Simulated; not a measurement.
# Sm2Au6, PBE: a self-consistent calculation at fixed positions

Program: an electronic-structure code (development build), plane waves with its own PAW datasets. The cell matches entry 1510513 of the Crystallography Open Database, at 1.044 times its volume per atom.

## Input

Lengths are in Å, energies in eV and positions fractional. Keys for the starting density, mixing and convergence are left out.

```yaml
crystal:
  lattice:
    - [6.489562, 0.0, 0.0]
    - [0.0, 5.037856, 0.0]
    - [0.0, 0.0, 5.141332]
  atoms:
    - { symbol: Sm, position: [0.0, 0.0, 0.655] }
    - { symbol: Sm, position: [0.5, 0.5, 0.345] }
    - { symbol: Au, position: [0.0, 0.5, 0.345] }
    - { symbol: Au, position: [0.5, 0.0, 0.655] }
    - { symbol: Au, position: [0.25, 0.0, 0.155] }
    - { symbol: Au, position: [0.75, 0.0, 0.155] }
    - { symbol: Au, position: [0.75, 0.5, 0.845] }
    - { symbol: Au, position: [0.25, 0.5, 0.845] }
kpoints:
  mp_grid: { grid: [3, 4, 4], shift: [0.5, 0.5, 0.5] }
magnetization:
  spin_polarized: false
scf:
  occupations: { method: fermi_dirac }
  lower_state_search: "off"
hamiltonian:
  pseudopotentials: { kind: paw }
  xc: pbe
basis:
  ecutwfc: 420
```

## Result

- Free energy: -95381.0145 eV per cell, -11922.6268 eV per atom (its zero depends on the PAW datasets)
- Energy extrapolated to zero smearing: -95380.1788 eV per cell
- Valence electrons: 146
- k-points at the start of the run: 8
- Spin: not polarised

Electrons near each atom are the smooth valence density's integral over a sphere (radii in Å: Sm 1.40, Au 1.40). The spheres may overlap, only waves up to 11 Å⁻¹ are summed, and the values aren't ionic charges.

| Atom | Electrons |
|---|---|
| Sm 1 | 13.72 |
| Sm 2 | 13.72 |
| Au 3 | 17.81 |
| Au 4 | 17.81 |
| Au 5 | 17.82 |
| Au 6 | 17.82 |
| Au 7 | 17.82 |
| Au 8 | 17.82 |

Long-wave Fourier components of the smooth valence density, as its integral over the cell times exp(-iG·r), in electrons:

| h k l | d, Å | Re | Im |
|---|---|---|---|
| 0 0 1 | 5.141 | 3.83 | 0.00 |
| 1 0 1 | 4.030 | 0.00 | -5.69 |
| 1 0 -1 | 4.030 | 0.00 | 5.69 |
| 1 1 0 | 3.979 | -6.84 | 0.00 |
| 1 -1 0 | 3.979 | -6.84 | 0.00 |
| 0 1 1 | 3.598 | 0.00 | -5.65 |
| 0 1 -1 | 3.598 | 0.00 | 5.65 |
| 2 0 0 | 3.245 | -6.39 | 0.00 |
| 1 1 1 | 3.147 | 3.61 | 0.00 |
| 1 1 -1 | 3.147 | 3.61 | 0.00 |
| 1 -1 1 | 3.147 | 3.61 | 0.00 |
| 1 -1 -1 | 3.147 | 3.61 | 0.00 |
| 2 0 1 | 2.744 | -45.1 | 0.00 |
| 2 0 -1 | 2.744 | -45.1 | 0.00 |

This state isn't known to be the ground state.
